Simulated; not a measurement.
# Fe3O7ClPb4, PBE: a self-consistent calculation at fixed positions

Program: an electronic-structure code (development build), plane waves with its own PAW datasets. The cell is a crystal's, with a point defect. It was generated, and needn't be a real material.

## Input

Lengths are in Å, energies in eV and positions fractional. Keys for the starting density, mixing and convergence are left out.

```yaml
crystal:
  lattice:
    - [3.983528, -0.007377, -0.066071]
    - [-0.007377, 4.029481, 0.099861]
    - [-0.258344, 0.390467, 15.893119]
  symmetry: { detect: false, time_reversal: true }
  atoms:
    - { symbol: Fe, position: [0.999221, 0.997056, 0.501642], spin: 4.0 }
    - { symbol: O, position: [0.492384, 0.991054, 0.501581] }
    - { symbol: Cl, position: [0.002992, 0.004831, 0.000318] }
    - { symbol: Pb, position: [0.489283, 0.492074, 0.119445] }
    - { symbol: Pb, position: [0.498406, 0.484186, 0.879338] }
    - { symbol: Pb, position: [0.50749, 0.492872, 0.380461] }
    - { symbol: Pb, position: [0.489031, 0.4954, 0.622713] }
    - { symbol: Fe, position: [0.99631, 0.001304, 0.243162], spin: 4.0 }
    - { symbol: Fe, position: [0.987397, 0.998775, 0.757616], spin: 4.0 }
    - { symbol: O, position: [0.994135, 0.003797, 0.370175] }
    - { symbol: O, position: [0.002949, 0.010588, 0.631481] }
    - { symbol: O, position: [0.986657, 0.499796, 0.216889] }
    - { symbol: O, position: [0.498716, 0.998486, 0.215824] }
    - { symbol: O, position: [0.003026, 0.507175, 0.786653] }
    - { symbol: O, position: [0.491005, 0.00654, 0.786902] }
kpoints:
  mp_grid: { grid: [5, 5, 2], shift: [0.5, 0.5, 0.0] }
magnetization:
  spin_polarized: true
scf:
  occupations: { method: fermi_dirac }
  lower_state_search: standard
hamiltonian:
  pseudopotentials: { kind: paw }
  xc: pbe
total_charge: -1
basis:
  ecutwfc: 420
```

## Result

- Free energy: -66106.5847 eV per cell, -4407.1056 eV per atom (its zero depends on the PAW datasets)
- Energy extrapolated to zero smearing: -66106.4294 eV per cell
- Valence electrons: 154
- k-points at the start of the run: 26
- Spin: collinear
- Total spin moment of the cell: about 5.2 μB

Electrons near each atom are the smooth valence density's integral over a sphere (radii in Å: Fe 1.40, O 0.95, Cl 1.28, Pb 1.40). The spheres may overlap, only waves up to 11 Å⁻¹ are summed, and the values aren't ionic charges. The spin moments are the program's own, from other spheres that don't overlap.

| Atom | Electrons | Spin moment, μB |
|---|---|---|
| Fe 1 | 15.62 | -2.85 |
| O 2 | 5.60 | -0.11 |
| Cl 3 | 6.20 | 0.01 |
| Pb 4 | 11.85 | 0.01 |
| Pb 5 | 11.87 | 0.01 |
| Pb 6 | 11.78 | 0.01 |
| Pb 7 | 11.78 | 0.01 |
| Fe 8 | 15.64 | 3.35 |
| Fe 9 | 15.64 | 3.35 |
| O 10 | 5.57 | 0.08 |
| O 11 | 5.58 | 0.08 |
| O 12 | 5.60 | 0.15 |
| O 13 | 5.62 | 0.16 |
| O 14 | 5.61 | 0.15 |
| O 15 | 5.62 | 0.16 |

Long-wave Fourier components of the smooth valence density, as its integral over the cell times exp(-iG·r), in electrons:

| h k l | d, Å | Re | Im |
|---|---|---|---|
| 0 0 1 | 15.872 | -16.2 | 0.47 |
| 0 0 2 | 7.936 | -21.7 | 0.12 |
| 0 0 3 | 5.291 | -22.4 | 0.28 |
| 0 1 0 | 4.026 | 21.1 | -2.12 |
| 1 0 0 | 3.982 | 10.9 | 0.21 |
| 0 0 4 | 3.968 | 13.7 | -0.85 |
| 0 1 1 | 3.949 | -18.9 | -0.81 |
| 1 0 -1 | 3.892 | -9.68 | -0.20 |
| 0 1 -1 | 3.857 | -19.2 | -0.88 |
| 1 0 1 | 3.833 | -8.43 | -0.40 |
| 0 1 2 | 3.664 | -5.15 | 0.00 |
| 1 0 -2 | 3.607 | -13.8 | -1.54 |
| 0 1 -2 | 3.521 | -5.88 | 0.48 |
| 1 0 2 | 3.513 | -16.7 | -1.57 |

This state isn't known to be the ground state.
